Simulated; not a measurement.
# Sb2Sm2LiSnIn, r2SCAN: a self-consistent calculation at fixed positions

Program: an electronic-structure code (development build), plane waves with its own PAW datasets. The cell is a stack of two films. It was generated, and needn't be a real material.

## Input

Lengths are in Å, energies in eV and positions fractional. Keys for the starting density, mixing and convergence are left out.

```yaml
crystal:
  lattice:
    - [4.733707, 0.042714, -0.059363]
    - [2.403844, 3.774153, -0.005465]
    - [-0.147023, 0.069256, 11.3802]
  atoms:
    - { symbol: Sb, position: [0.867865, 0.420128, 0.219715] }
    - { symbol: Sb, position: [0.144483, 0.725661, 0.532938] }
    - { symbol: Sm, position: [0.171975, 0.759321, 0.065926], spin: 5.0 }
    - { symbol: Sm, position: [0.445665, 0.096885, 0.371921], spin: 5.0 }
    - { symbol: Li, position: [0.582864, 0.951382, 0.886946] }
    - { symbol: Sn, position: [0.967591, 0.290545, 0.704443] }
    - { symbol: In, position: [0.244355, 0.627543, 0.795252] }
kpoints:
  mp_grid: { grid: [5, 5, 2], shift: [0.5, 0.0, 0.5] }
magnetization:
  spin_polarized: true
scf:
  occupations: { method: fermi_dirac }
hamiltonian:
  pseudopotentials: { kind: paw }
  xc: r2scan
basis:
  ecutwfc: 500
```

## Result

- Free energy: -41372.7917 eV per cell, -5910.3988 eV per atom (its zero depends on the PAW datasets)
- Energy extrapolated to zero smearing: -41372.6865 eV per cell
- Valence electrons: 92
- k-points at the start of the run: 25
- Spin: collinear
- Total spin moment of the cell: about 12.0 μB

Electrons near each atom are the smooth valence density's integral over a sphere (radii in Å: Sb 1.40, Sm 1.40, Li 1.40, Sn 1.40, In 1.40). The spheres may overlap, only waves up to 11 Å⁻¹ are summed, and the values aren't ionic charges. The spin moments are the program's own, from other spheres that don't overlap.

| Atom | Electrons | Spin moment, μB |
|---|---|---|
| Sb 1 | 13.36 | -0.08 |
| Sb 2 | 13.19 | 0.00 |
| Sm 3 | 13.72 | 5.70 |
| Sm 4 | 13.75 | 5.51 |
| Li 5 | 2.65 | 0.10 |
| Sn 6 | 12.28 | 0.01 |
| In 7 | 11.68 | 0.01 |

Long-wave Fourier components of the smooth valence density, as its integral over the cell times exp(-iG·r), in electrons:

| h k l | d, Å | Re | Im |
|---|---|---|---|
| 0 0 1 | 11.377 | -6.12 | -1.61 |
| 0 0 2 | 5.688 | -10.7 | -4.46 |
| 1 1 0 | 4.038 | 8.19 | 1.89 |
| 1 0 0 | 3.969 | 17.2 | -19.8 |
| 1 1 -1 | 3.823 | 13.9 | -14.3 |
| 0 0 3 | 3.792 | -3.91 | -12.3 |
| 1 1 1 | 3.787 | 3.40 | 9.17 |
| 1 0 -1 | 3.780 | -6.72 | -6.42 |
| 0 1 0 | 3.752 | -8.41 | 7.48 |
| 1 0 1 | 3.715 | 11.6 | 8.68 |
| 0 1 1 | 3.577 | -9.68 | 2.68 |
| 0 1 -1 | 3.550 | -0.28 | 11.7 |
| 1 1 -2 | 3.316 | 18.4 | 36.2 |
| 1 0 -2 | 3.299 | -6.17 | 9.60 |

This state isn't known to be the ground state. An open f shell has many self-consistent states, and a run often ends in a higher one.
